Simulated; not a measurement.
# Pr2Al2Sb2, PBE: a self-consistent calculation at fixed positions

Program: an electronic-structure code (development build), plane waves with its own PAW datasets. The cell is a known structure type with other elements put in, then strained and with its atoms displaced. It was generated, and needn't be a real material.

## Input

Lengths are in Å, energies in eV and positions fractional. Keys for the starting density, mixing and convergence are left out.

```yaml
crystal:
  lattice:
    - [0.056579, 4.634118, -0.023263]
    - [4.573092, 0.056579, -0.051634]
    - [2.403702, 2.385385, -7.971426]
  atoms:
    - { symbol: Pr, position: [0.590804, 0.576291, 0.83371] }
    - { symbol: Pr, position: [0.337132, 0.841701, 0.336894] }
    - { symbol: Al, position: [0.159198, 0.161367, 0.67008] }
    - { symbol: Al, position: [0.906282, 0.414315, 0.169798] }
    - { symbol: Sb, position: [0.008476, 0.004587, 0.990734] }
    - { symbol: Sb, position: [0.740472, 0.24805, 0.490759] }
kpoints:
  mp_grid: { grid: [4, 4, 3], shift: [0.0, 0.5, 0.0] }
magnetization:
  spin_polarized: false
scf:
  occupations: { method: fermi_dirac }
  lower_state_search: "off"
hamiltonian:
  pseudopotentials: { kind: paw }
  xc: pbe
basis:
  ecutwfc: 420
```

## Result

- Free energy: -27914.6288 eV per cell, -4652.4381 eV per atom (its zero depends on the PAW datasets)
- Energy extrapolated to zero smearing: -27914.1220 eV per cell
- Valence electrons: 62
- k-points at the start of the run: 24
- Spin: not polarised

Electrons near each atom are the smooth valence density's integral over a sphere (radii in Å: Pr 1.40, Al 1.40, Sb 1.40). The spheres may overlap, only waves up to 11 Å⁻¹ are summed, and the values aren't ionic charges.

| Atom | Electrons |
|---|---|
| Pr 1 | 10.35 |
| Pr 2 | 10.35 |
| Al 3 | 2.11 |
| Al 4 | 2.12 |
| Sb 5 | 13.26 |
| Sb 6 | 13.25 |

Long-wave Fourier components of the smooth valence density, as its integral over the cell times exp(-iG·r), in electrons:

| h k l | d, Å | Re | Im |
|---|---|---|---|
| 0 0 1 | 7.932 | -0.20 | 0.12 |
| 1 0 1 | 4.459 | 3.35 | -7.01 |
| 1 0 0 | 4.436 | 1.18 | 7.71 |
| 0 1 1 | 4.419 | 6.57 | 1.57 |
| 0 1 0 | 4.367 | 8.14 | -2.75 |
| 0 0 2 | 3.966 | 12.8 | 14.0 |
| 1 0 2 | 3.502 | 13.7 | 2.43 |
| 0 1 2 | 3.497 | 4.00 | -14.2 |
| 1 0 -1 | 3.468 | 15.9 | -3.65 |
| 0 1 -1 | 3.421 | 2.67 | 14.8 |
| 1 1 1 | 3.294 | 0.11 | -0.88 |
| 1 -1 0 | 3.215 | -0.02 | -1.43 |
| 1 1 2 | 3.067 | 23.8 | 12.4 |
| 1 1 0 | 3.018 | 22.6 | -10.9 |

This state isn't known to be the ground state.
